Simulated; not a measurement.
# Pd2TbSi2, a composed functional: a self-consistent calculation at fixed positions

Program: an electronic-structure code (development build), plane waves with its own PAW datasets. The cell is a known structure type with other elements put in, then strained and with its atoms displaced. It was generated, and needn't be a real material.

## Input

Lengths are in Å, energies in eV and positions fractional. Keys for the starting density, mixing and convergence are left out.

```yaml
crystal:
  lattice:
    - [0.045404, 4.263768, -0.014166]
    - [4.295261, 0.045404, 0.01862]
    - [2.148862, 2.170921, -4.885974]
  atoms:
    - { symbol: Pd, position: [0.70535, 0.304652, 0.475096] }
    - { symbol: Pd, position: [0.305138, 0.655907, 0.476858] }
    - { symbol: Tb, position: [0.029258, 0.012666, 0.000208] }
    - { symbol: Si, position: [0.394089, 0.345, 0.290343] }
    - { symbol: Si, position: [0.698791, 0.675552, 0.71508] }
kpoints:
  mp_grid: { grid: [5, 5, 4], shift: [0.0, 0.5, 0.0] }
magnetization:
  spin_polarized: false
scf:
  occupations: { method: cold, width: 0.2635 }
hamiltonian:
  pseudopotentials: { kind: paw }
  xc: { exchange: r2scan, correlation: pbesol }
basis:
  ecutwfc: 500
```

## Result

- Free energy: -25233.3796 eV per cell, -5046.6759 eV per atom (its zero depends on the PAW datasets)
- Energy extrapolated to zero smearing: -25233.3637 eV per cell
- Valence electrons: 63
- k-points at the start of the run: 51
- Spin: not polarised

Electrons near each atom are the smooth valence density's integral over a sphere (radii in Å: Pd 1.40, Tb 1.40, Si 1.40). The spheres may overlap, only waves up to 11 Å⁻¹ are summed, and the values aren't ionic charges.

| Atom | Electrons |
|---|---|
| Pd 1 | 18.09 |
| Pd 2 | 18.10 |
| Tb 3 | 16.69 |
| Si 4 | 5.08 |
| Si 5 | 3.47 |

Long-wave Fourier components of the smooth valence density, as its integral over the cell times exp(-iG·r), in electrons:

| h k l | d, Å | Re | Im |
|---|---|---|---|
| 0 0 1 | 4.888 | -15.9 | -4.58 |
| 0 1 0 | 3.945 | -0.70 | -2.53 |
| 0 1 1 | 3.919 | 22.8 | 2.47 |
| 1 0 1 | 3.917 | 19.7 | -0.73 |
| 1 0 0 | 3.898 | 2.79 | -1.57 |
| 1 1 1 | 3.058 | -9.39 | -9.67 |
| 1 -1 0 | 2.994 | -2.77 | 0.90 |
| 0 1 -1 | 2.607 | 20.9 | -1.11 |
| 1 0 2 | 2.597 | 4.78 | -4.08 |
| 1 1 0 | 2.594 | 29.5 | -0.52 |
| 1 1 2 | 2.591 | 28.4 | 5.25 |
| 0 1 2 | 2.585 | 2.99 | -4.75 |
| 1 0 -1 | 2.580 | 17.2 | -3.29 |
| 1 -1 1 | 2.566 | 24.0 | -1.05 |

This state isn't known to be the ground state.
